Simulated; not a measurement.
# Tl8O4, r2SCAN: a self-consistent calculation at fixed positions

Program: an electronic-structure code (development build), plane waves with its own PAW datasets. The cell is disordered. It was generated, and needn't be a real material. It carries a charge of -1 e.

## Input

Lengths are in Å, energies in eV and positions fractional. Keys for the starting density, mixing and convergence are left out.

```yaml
crystal:
  lattice:
    - [7.227189, -0.472405, 0.655209]
    - [0.567537, 6.421108, 0.015272]
    - [0.239519, 0.079821, 5.8356]
  atoms:
    - { symbol: Tl, position: [0.951655, 0.000272, 0.788858] }
    - { symbol: Tl, position: [0.641121, 0.111882, 0.5033] }
    - { symbol: Tl, position: [0.910235, 0.544781, 0.473293] }
    - { symbol: Tl, position: [0.297594, 0.818842, 0.473824] }
    - { symbol: Tl, position: [0.259117, 0.327021, 0.645343] }
    - { symbol: Tl, position: [0.170657, 0.659601, 0.020215] }
    - { symbol: Tl, position: [0.13099, 0.196977, 0.18289] }
    - { symbol: Tl, position: [0.546092, 0.103406, 0.021684] }
    - { symbol: O, position: [0.666868, 0.443333, 0.815954] }
    - { symbol: O, position: [0.513605, 0.699849, 0.083986] }
    - { symbol: O, position: [0.899978, 0.899696, 0.263195] }
    - { symbol: O, position: [0.641868, 0.758268, 0.753368] }
kpoints:
  mp_grid: { grid: [3, 3, 3], shift: [0.0, 0.5, 0.5] }
magnetization:
  spin_polarized: false
scf:
  occupations: { method: fermi_dirac, width: 0.0207 }
  lower_state_search: "off"
hamiltonian:
  pseudopotentials: { kind: paw }
  xc: r2scan
total_charge: -1
basis:
  ecutwfc: 500
```

## Result

- Free energy: -93921.1899 eV per cell, -7826.7658 eV per atom (its zero depends on the PAW datasets)
- Energy extrapolated to zero smearing: -93921.1846 eV per cell
- Valence electrons: 129
- k-points at the start of the run: 14
- Spin: not polarised

Electrons near each atom are the smooth valence density's integral over a sphere (radii in Å: Tl 1.40, O 0.95). The spheres may overlap, only waves up to 11 Å⁻¹ are summed, and the values aren't ionic charges.

| Atom | Electrons |
|---|---|
| Tl 1 | 11.31 |
| Tl 2 | 11.30 |
| Tl 3 | 11.23 |
| Tl 4 | 11.30 |
| Tl 5 | 11.35 |
| Tl 6 | 11.31 |
| Tl 7 | 11.36 |
| Tl 8 | 11.27 |
| O 9 | 5.35 |
| O 10 | 5.35 |
| O 11 | 5.47 |
| O 12 | 5.34 |

Long-wave Fourier components of the smooth valence density, as the integral over the cell of the density times exp(-iG·r), in electrons:

| h k l | d, Å | Re | Im |
|---|---|---|---|
| 1 0 0 | 7.209 | 3.93 | -5.63 |
| 0 1 0 | 6.444 | 12.6 | 0.85 |
| 0 0 1 | 5.791 | -3.28 | 5.18 |
| 1 1 0 | 4.854 | -4.00 | 9.67 |
| 1 0 1 | 4.830 | -12.9 | -8.71 |
| 1 -1 0 | 4.756 | -4.95 | 4.53 |
| 0 1 1 | 4.343 | 5.37 | -2.03 |
| 0 1 -1 | 4.272 | -0.35 | 6.50 |
| 1 0 -1 | 4.254 | 3.29 | 2.14 |
| 1 1 1 | 3.918 | 3.68 | 6.46 |
| 1 -1 1 | 3.814 | 7.93 | 15.0 |
| 2 0 0 | 3.604 | -1.61 | -15.2 |
| 1 -1 -1 | 3.550 | 7.80 | -3.88 |
| 1 1 -1 | 3.550 | 11.2 | -1.30 |

This state isn't known to be the ground state.
